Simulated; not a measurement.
# Ho2Si4Pt4, PBE: a self-consistent calculation at fixed positions

Program: an electronic-structure code (development build), plane waves with its own PAW datasets. The cell matches entry 1538214 of the Crystallography Open Database, at 0.994 times its volume per atom.

## Input

Lengths are in Å, energies in eV and positions fractional. Keys for the starting density, mixing and convergence are left out.

```yaml
crystal:
  lattice:
    - [0.0, 4.13780055, 0.0]
    - [2.06890027, -2.06890027, 4.90437414]
    - [-4.13780055, 0.0, 9.80874828]
  atoms:
    - { symbol: Ho, position: [0.0, 0.0, 0.0] }
    - { symbol: Ho, position: [0.5, 0.0, 0.5] }
    - { symbol: Si, position: [0.1875, 0.375, 0.1875] }
    - { symbol: Si, position: [0.6875, 0.375, 0.6875] }
    - { symbol: Si, position: [0.3125, 0.625, 0.3125] }
    - { symbol: Si, position: [0.8125, 0.625, 0.8125] }
    - { symbol: Pt, position: [0.125, 0.25, 0.625] }
    - { symbol: Pt, position: [0.625, 0.25, 0.125] }
    - { symbol: Pt, position: [0.375, 0.75, 0.875] }
    - { symbol: Pt, position: [0.875, 0.75, 0.375] }
kpoints:
  mp_grid: { grid: [5, 5, 3], shift: [0.0, 0.0, 0.0] }
magnetization:
  spin_polarized: true
scf:
  occupations: { method: fermi_dirac }
hamiltonian:
  pseudopotentials: { kind: paw }
  xc: pbe
basis:
  ecutwfc: 420
```

## Result

- Free energy: -75283.5524 eV per cell, -7528.3552 eV per atom (its zero depends on the PAW datasets)
- Energy extrapolated to zero smearing: -75283.3986 eV per cell
- Valence electrons: 130
- k-points at the start of the run: 38 (the crystal's symmetry wasn't imposed)
- Spin: collinear
- Total spin moment of the cell: about 7.2 μB

Electrons near each atom are the smooth valence density's integral over a sphere (radii in Å: Ho 1.40, Si 1.40, Pt 1.40). The spheres may overlap, only waves up to 11 Å⁻¹ are summed, and the values aren't ionic charges. The spin moments are the program's own, from other spheres that don't overlap.

| Atom | Electrons | Spin moment, μB |
|---|---|---|
| Ho 1 | 18.87 | 3.59 |
| Ho 2 | 18.87 | 3.59 |
| Si 3 | 3.96 | 0.00 |
| Si 4 | 3.96 | 0.00 |
| Si 5 | 3.96 | 0.00 |
| Si 6 | 3.96 | 0.00 |
| Pt 7 | 17.35 | 0.01 |
| Pt 8 | 17.35 | 0.01 |
| Pt 9 | 17.35 | 0.01 |
| Pt 10 | 17.35 | 0.01 |

Long-wave Fourier components of the smooth valence density, as its integral over the cell times exp(-iG·r), in electrons:

| h k l | d, Å | Re | Im |
|---|---|---|---|
| 0 1 2 | 4.904 | -24.2 | 0.00 |
| 1 0 1 | 3.812 | 25.9 | 0.00 |
| 1 -1 -1 | 3.812 | 25.9 | 0.00 |
| 0 0 2 | 3.812 | 25.9 | 0.00 |
| 0 1 0 | 3.812 | 25.9 | 0.00 |
| 1 0 -1 | 2.926 | -12.0 | 0.00 |
| 1 -1 1 | 2.926 | -12.0 | 0.00 |
| 1 1 3 | 2.565 | 25.7 | 0.00 |
| 0 1 4 | 2.565 | 25.7 | 0.00 |
| 1 -2 -3 | 2.565 | 25.7 | 0.00 |
| 0 2 2 | 2.565 | 25.7 | 0.00 |
| 1 1 1 | 2.513 | 59.3 | 0.00 |
| 1 -1 -3 | 2.513 | 59.4 | 0.00 |
| 1 0 3 | 2.513 | 59.4 | 0.00 |

This state isn't known to be the ground state. An open f shell has many self-consistent states, and a run often ends in a higher one.
